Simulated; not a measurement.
# Os4B4Ti4, a composed functional: a self-consistent calculation at fixed positions

Program: an electronic-structure code (development build), plane waves with its own PAW datasets. The cell is a known structure type with other elements put in, at an estimated volume. It was generated, and needn't be a real material.

## Input

Lengths are in Å, energies in eV and positions fractional. Keys for the starting density, mixing and convergence are left out.

```yaml
crystal:
  lattice:
    - [5.918256, 0.0, 0.0]
    - [0.0, 6.754632, 0.0]
    - [0.0, 0.0, 3.532434]
  atoms:
    - { symbol: Os, position: [0.142, 0.5609, 0.25] }
    - { symbol: Os, position: [0.858, 0.4391, 0.75] }
    - { symbol: Os, position: [0.642, 0.9391, 0.25] }
    - { symbol: Os, position: [0.358, 0.0609, 0.75] }
    - { symbol: B, position: [0.7651, 0.6229, 0.25] }
    - { symbol: B, position: [0.2349, 0.3771, 0.75] }
    - { symbol: B, position: [0.2651, 0.8771, 0.25] }
    - { symbol: B, position: [0.7349, 0.1229, 0.75] }
    - { symbol: Ti, position: [0.0212, 0.1803, 0.25] }
    - { symbol: Ti, position: [0.9788, 0.8197, 0.75] }
    - { symbol: Ti, position: [0.5212, 0.3197, 0.25] }
    - { symbol: Ti, position: [0.4788, 0.6803, 0.75] }
kpoints:
  mp_grid: { grid: [3, 3, 5], shift: [0.0, 0.5, 0.0] }
magnetization:
  spin_polarized: false
scf:
  occupations: { method: gaussian, width: 0.0479 }
  lower_state_search: "off"
hamiltonian:
  pseudopotentials: { kind: paw }
  xc: { exchange: r2scan, correlation: pbe }
basis:
  ecutwfc: 500
```

## Result

- Free energy: -56231.1917 eV per cell, -4685.9326 eV per atom (its zero depends on the PAW datasets)
- Energy extrapolated to zero smearing: -56231.1873 eV per cell
- Valence electrons: 124
- k-points at the start of the run: 12
- Spin: not polarised

Electrons near each atom are the smooth valence density's integral over a sphere (radii in Å: Os 1.40, B 1.15, Ti 1.40). The spheres may overlap, only waves up to 11 Å⁻¹ are summed, and the values aren't ionic charges.

| Atom | Electrons |
|---|---|
| Os 1 | 15.42 |
| Os 2 | 15.42 |
| Os 3 | 15.42 |
| Os 4 | 15.42 |
| B 5 | 3.12 |
| B 6 | 3.12 |
| B 7 | 3.12 |
| B 8 | 3.12 |
| Ti 9 | 11.19 |
| Ti 10 | 11.19 |
| Ti 11 | 11.19 |
| Ti 12 | 11.19 |

Long-wave Fourier components of the smooth valence density, as its integral over the cell times exp(-iG·r), in electrons:

| h k l | d, Å | Re | Im |
|---|---|---|---|
| 1 1 0 | 4.451 | -13.3 | 0.00 |
| 1 -1 0 | 4.451 | -13.3 | 0.00 |
| 0 2 0 | 3.377 | 9.14 | 0.00 |
| 0 1 1 | 3.130 | -8.91 | 0.00 |
| 0 1 -1 | 3.130 | 8.91 | 0.00 |
| 2 0 0 | 2.959 | 14.7 | 0.00 |
| 1 2 0 | 2.933 | -16.8 | 0.00 |
| 1 -2 0 | 2.933 | 16.8 | 0.00 |
| 1 1 1 | 2.767 | 19.1 | 0.00 |
| 1 1 -1 | 2.767 | -19.1 | 0.00 |
| 1 -1 1 | 2.767 | 19.1 | 0.00 |
| 1 -1 -1 | 2.767 | -19.1 | 0.00 |
| 2 1 0 | 2.710 | 4.93 | 0.00 |
| 2 -1 0 | 2.710 | -4.93 | 0.00 |

This state isn't known to be the ground state.
